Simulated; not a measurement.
# Na4Ag2Sb2, PBE with spin-orbit coupling: a self-consistent calculation at fixed positions

Program: an electronic-structure code (development build), plane waves with its own PAW datasets. The cell is a known structure type with other elements put in, at an estimated volume, with no exact symmetry. It was generated, and needn't be a real material.

## Input

Lengths are in Å, energies in eV and positions fractional. Keys for the starting density, mixing and convergence are left out.

```yaml
crystal:
  lattice:
    - [4.73385417, 4.02327454, -0.02310595]
    - [4.68898977, -3.97052468, -0.02276607]
    - [0.02849894, 0.00024865, -5.81424128]
  atoms:
    - { symbol: Na, position: [0.682563, 0.967829, 0.778445] }
    - { symbol: Na, position: [0.291418, 0.069158, 0.288375] }
    - { symbol: Na, position: [0.94858, 0.689364, 0.2549] }
    - { symbol: Na, position: [0.0296, 0.329777, 0.736561] }
    - { symbol: Ag, position: [0.474931, 0.426278, 0.986007] }
    - { symbol: Ag, position: [0.459681, 0.473087, 0.461831] }
    - { symbol: Sb, position: [0.241828, 0.762149, 0.773379] }
    - { symbol: Sb, position: [0.820917, 0.198397, 0.218922] }
kpoints:
  mp_grid: { grid: [3, 3, 3], shift: [0.0, 0.5, 0.5] }
magnetization:
  noncollinear: true
  spin_orbit: true
scf:
  occupations: { method: fermi_dirac }
hamiltonian:
  pseudopotentials: { kind: paw_fr }
  xc: pbe
basis:
  ecutwfc: 420
```

## Result

- Free energy: -34107.8111 eV per cell, -4263.4764 eV per atom (its zero depends on the PAW datasets)
- Energy extrapolated to zero smearing: -34107.8078 eV per cell
- Valence electrons: 104
- k-points at the start of the run: 14
- Spin: spinor wavefunctions, with every site's spin moment under 0.01 μB

Electrons near each atom are the smooth valence density's integral over a sphere (radii in Å: Na 1.40, Ag 1.40, Sb 1.40). The spheres may overlap, only waves up to 11 Å⁻¹ are summed, and the values aren't ionic charges.

| Atom | Electrons |
|---|---|
| Na 1 | 8.24 |
| Na 2 | 8.26 |
| Na 3 | 8.23 |
| Na 4 | 8.24 |
| Ag 5 | 18.10 |
| Ag 6 | 18.02 |
| Sb 7 | 13.16 |
| Sb 8 | 13.16 |

Long-wave Fourier components of the smooth valence density, as the integral over the cell of the density times exp(-iG·r), in electrons:

| h k l | d, Å | Re | Im |
|---|---|---|---|
| 1 0 0 | 6.129 | -16.8 | -7.57 |
| 0 1 0 | 6.062 | -18.5 | -11.2 |
| 0 0 1 | 5.814 | 3.40 | -2.36 |
| 1 1 0 | 4.711 | 31.9 | 14.4 |
| 1 0 1 | 4.232 | 9.96 | 1.69 |
| 0 1 1 | 4.209 | -10.8 | -3.85 |
| 1 0 -1 | 4.205 | -11.0 | 7.58 |
| 0 1 -1 | 4.183 | 14.5 | -2.91 |
| 1 -1 0 | 3.997 | 7.25 | 2.64 |
| 1 1 1 | 3.678 | 2.88 | 3.44 |
| 1 1 -1 | 3.643 | 3.63 | 6.41 |
| 1 -1 1 | 3.294 | -21.5 | -10.6 |
| 1 -1 -1 | 3.294 | 14.8 | 7.60 |
| 2 0 0 | 3.065 | 10.2 | 16.2 |

This state isn't known to be the ground state.
